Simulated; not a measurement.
# SmRbO2, PBE: a self-consistent calculation at fixed positions

Program: an electronic-structure code (development build), plane waves with its own PAW datasets. The cell is a known structure type with other elements put in, then strained and with its atoms displaced. It was generated, and needn't be a real material.

## Input

Lengths are in Å, energies in eV and positions fractional. Keys for the starting density, mixing and convergence are left out.

```yaml
crystal:
  lattice:
    - [1.816518, 3.165111, -0.103134]
    - [-1.932253, 3.231931, -0.132952]
    - [0.092072, -2.376881, 6.919114]
  atoms:
    - { symbol: Sm, position: [0.430366, 0.520148, 0.505485] }
    - { symbol: Rb, position: [0.963745, 0.008568, 0.977218] }
    - { symbol: O, position: [0.276587, 0.181436, 0.660636] }
    - { symbol: O, position: [0.710611, 0.833163, 0.325962] }
kpoints:
  mp_grid: { grid: [6, 6, 3], shift: [0.0, 0.0, 0.5] }
magnetization:
  spin_polarized: false
scf:
  occupations: { method: fermi_dirac }
  lower_state_search: "off"
hamiltonian:
  pseudopotentials: { kind: paw }
  xc: pbe
basis:
  ecutwfc: 420
```

## Result

- Free energy: -12646.8444 eV per cell, -3161.7111 eV per atom (its zero depends on the PAW datasets)
- Energy extrapolated to zero smearing: -12646.4722 eV per cell
- Valence electrons: 37
- k-points at the start of the run: 56
- Spin: not polarised

Electrons near each atom are the smooth valence density's integral over a sphere (radii in Å: Sm 1.40, Rb 1.40, O 0.95). The spheres may overlap, only waves up to 11 Å⁻¹ are summed, and the values aren't ionic charges.

| Atom | Electrons |
|---|---|
| Sm 1 | 13.75 |
| Rb 2 | 7.48 |
| O 3 | 5.62 |
| O 4 | 5.56 |

Long-wave Fourier components of the smooth valence density, as its integral over the cell times exp(-iG·r), in electrons:

| h k l | d, Å | Re | Im |
|---|---|---|---|
| 0 0 1 | 6.826 | -12.2 | 1.25 |
| 0 0 2 | 3.413 | 9.24 | 0.24 |
| 0 1 0 | 3.216 | -0.18 | 0.71 |
| 1 1 -1 | 3.188 | -1.74 | -3.07 |
| 0 1 -1 | 3.171 | 3.99 | -0.88 |
| 1 0 0 | 3.133 | -5.82 | -2.92 |
| 1 0 -1 | 3.060 | 5.19 | 4.40 |
| 1 1 0 | 2.986 | 3.54 | 3.42 |
| 1 1 -2 | 2.800 | 17.6 | 2.02 |
| 0 1 1 | 2.703 | 16.0 | -0.95 |
| 1 0 1 | 2.674 | 18.4 | 4.95 |
| 0 1 -2 | 2.625 | -0.01 | -1.26 |
| 1 0 -2 | 2.543 | 4.38 | -4.07 |
| 1 1 1 | 2.433 | 1.57 | -0.78 |

This state isn't known to be the ground state.
